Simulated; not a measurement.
# Tb2As2, PBE +U: a self-consistent calculation at fixed positions

Program: an electronic-structure code (development build), plane waves with its own PAW datasets. The cell is a known structure type with other elements put in, at an estimated volume. It was generated, and needn't be a real material.

## Input

Lengths are in Å, energies in eV and positions fractional. Keys for the starting density, mixing and convergence are left out.

```yaml
crystal:
  lattice:
    - [5.90965167, 2.95482584, 2.95482584]
    - [2.95482584, 5.90965167, 2.95482584]
    - [2.95482584, 2.95482584, 5.90965167]
  atoms:
    - { symbol: Tb, position: [0.0, 0.0, 0.0], spin: 6.0 }
    - { symbol: Tb, position: [0.5, 0.5, 0.5], spin: -6.0 }
    - { symbol: As, position: [0.25, 0.25, 0.25] }
    - { symbol: As, position: [0.75, 0.75, 0.75] }
kpoints:
  mp_grid: { grid: [5, 5, 5], shift: [0.0, 0.0, 0.0] }
magnetization:
  spin_polarized: true
scf:
  occupations: { method: fermi_dirac, width: 0.0225 }
hamiltonian:
  pseudopotentials: { kind: paw }
  xc: pbe
  hubbard:
    projectors: all-electron-ortho-atomic
    sites: [{ species: Tb, l: f, u_eff: 4.29 }]
basis:
  ecutwfc: 420
```

## Result

- Free energy: -29605.1464 eV per cell, -7401.2866 eV per atom (its zero depends on the PAW datasets)
- Energy extrapolated to zero smearing: -29605.1455 eV per cell
- Valence electrons: 68
- k-points at the start of the run: 19
- Spin: collinear
- Total spin moment of the cell: about 0.0 μB

Electrons near each atom are the smooth valence density's integral over a sphere (radii in Å: Tb 1.40, As 1.40). The spheres may overlap, only waves up to 11 Å⁻¹ are summed, and the values aren't ionic charges. The spin moments are the program's own, from other spheres that don't overlap.

| Atom | Electrons | Spin moment, μB |
|---|---|---|
| Tb 1 | 16.64 | 6.02 |
| Tb 2 | 16.64 | -6.02 |
| As 3 | 14.23 | 0.00 |
| As 4 | 14.23 | 0.00 |

Long-wave Fourier components of the smooth valence density, as its integral over the cell times exp(-iG·r), in electrons:

| h k l | d, Å | Re | Im |
|---|---|---|---|
| 2 2 2 | 3.412 | 3.17 | 0.00 |
| 0 1 1 | 3.412 | 3.16 | 0.00 |
| 1 1 0 | 3.412 | 3.16 | 0.00 |
| 1 0 1 | 3.412 | 3.16 | 0.00 |
| 1 1 2 | 2.955 | 42.6 | 0.00 |
| 1 2 1 | 2.955 | 42.6 | 0.00 |
| 2 1 1 | 2.955 | 42.6 | 0.00 |
| 2 3 3 | 2.089 | 30.9 | 0.00 |
| 3 2 3 | 2.089 | 30.9 | 0.00 |
| 3 3 2 | 2.089 | 30.9 | 0.00 |
| 1 0 -1 | 2.089 | 30.9 | 0.00 |
| 1 -1 0 | 2.089 | 30.9 | 0.00 |
| 0 1 -1 | 2.089 | 30.9 | 0.00 |
| 3 3 4 | 1.782 | 0.37 | 0.00 |

This state isn't known to be the ground state. An open f shell has many self-consistent states, and a run often ends in a higher one.
